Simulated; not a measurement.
# Ag4O4, r2SCAN: a self-consistent calculation at fixed positions

Program: an electronic-structure code (development build), plane waves with its own PAW datasets. The system is an isolated atom, molecule or cluster in a periodic box.

## Input

Lengths are in Å, energies in eV and positions fractional. Keys for the starting density, mixing and convergence are left out.

```yaml
crystal:
  lattice:
    - [14.729237, 0.0, 0.0]
    - [0.0, 14.636109, 0.0]
    - [0.0, 0.0, 16.097384]
  atoms:
    - { symbol: Ag, position: [0.519218993, 0.526144092, 0.50823078] }
    - { symbol: Ag, position: [0.567292176, 0.30323827, 0.50582831] }
    - { symbol: O, position: [0.553599271, 0.526537248, 0.668406527] }
    - { symbol: O, position: [0.500878781, 0.69676173, 0.515684443] }
    - { symbol: O, position: [0.69867901, 0.320465172, 0.598186822] }
    - { symbol: Ag, position: [0.427781514, 0.401077314, 0.339996422] }
    - { symbol: Ag, position: [0.692354631, 0.432730289, 0.724288841] }
    - { symbol: O, position: [0.30132099, 0.4943185, 0.275711159] }
kpoints:
  mp_grid: { grid: [1, 1, 1], shift: [0.0, 0.0, 0.0] }
magnetization:
  spin_polarized: false
scf:
  occupations: { method: fermi_dirac, width: 0.0242 }
  lower_state_search: "off"
hamiltonian:
  pseudopotentials: { kind: paw }
  xc: r2scan
basis:
  ecutwfc: 500
```

## Result

- Free energy: -32660.6738 eV per cell, -4082.5842 eV per atom (its zero depends on the PAW datasets)
- Energy extrapolated to zero smearing: -32660.5939 eV per cell
- Valence electrons: 100
- k-points at the start of the run: 1
- Spin: not polarised

Electrons near each atom are the smooth valence density's integral over a sphere (radii in Å: Ag 1.40, O 0.95). The spheres may overlap, only waves up to 11 Å⁻¹ are summed, and the values aren't ionic charges.

| Atom | Electrons |
|---|---|
| Ag 1 | 17.67 |
| Ag 2 | 17.72 |
| O 3 | 5.22 |
| O 4 | 5.18 |
| O 5 | 5.26 |
| Ag 6 | 17.71 |
| Ag 7 | 17.64 |
| O 8 | 5.19 |

Long-wave Fourier components of the smooth valence density, as its integral over the cell times exp(-iG·r), in electrons:

| h k l | d, Å | Re | Im |
|---|---|---|---|
| 0 0 1 | 16.097 | -65.0 | 7.70 |
| 1 0 0 | 14.729 | -73.9 | 20.9 |
| 0 1 0 | 14.636 | -72.8 | -31.4 |
| 1 0 1 | 10.867 | 20.4 | -12.1 |
| 1 0 -1 | 10.867 | 89.5 | -13.9 |
| 0 1 1 | 10.829 | 42.9 | 13.5 |
| 0 1 -1 | 10.829 | 42.0 | 25.1 |
| 1 1 0 | 10.382 | 66.2 | 7.60 |
| 1 -1 0 | 10.382 | 38.9 | -31.8 |
| 1 1 1 | 8.725 | -11.1 | 5.74 |
| 1 1 -1 | 8.725 | -80.0 | -20.6 |
| 1 -1 1 | 8.725 | -3.14 | 4.59 |
| 1 -1 -1 | 8.725 | -50.9 | 32.9 |
| 0 0 2 | 8.049 | 10.0 | -2.98 |

This state isn't known to be the ground state.
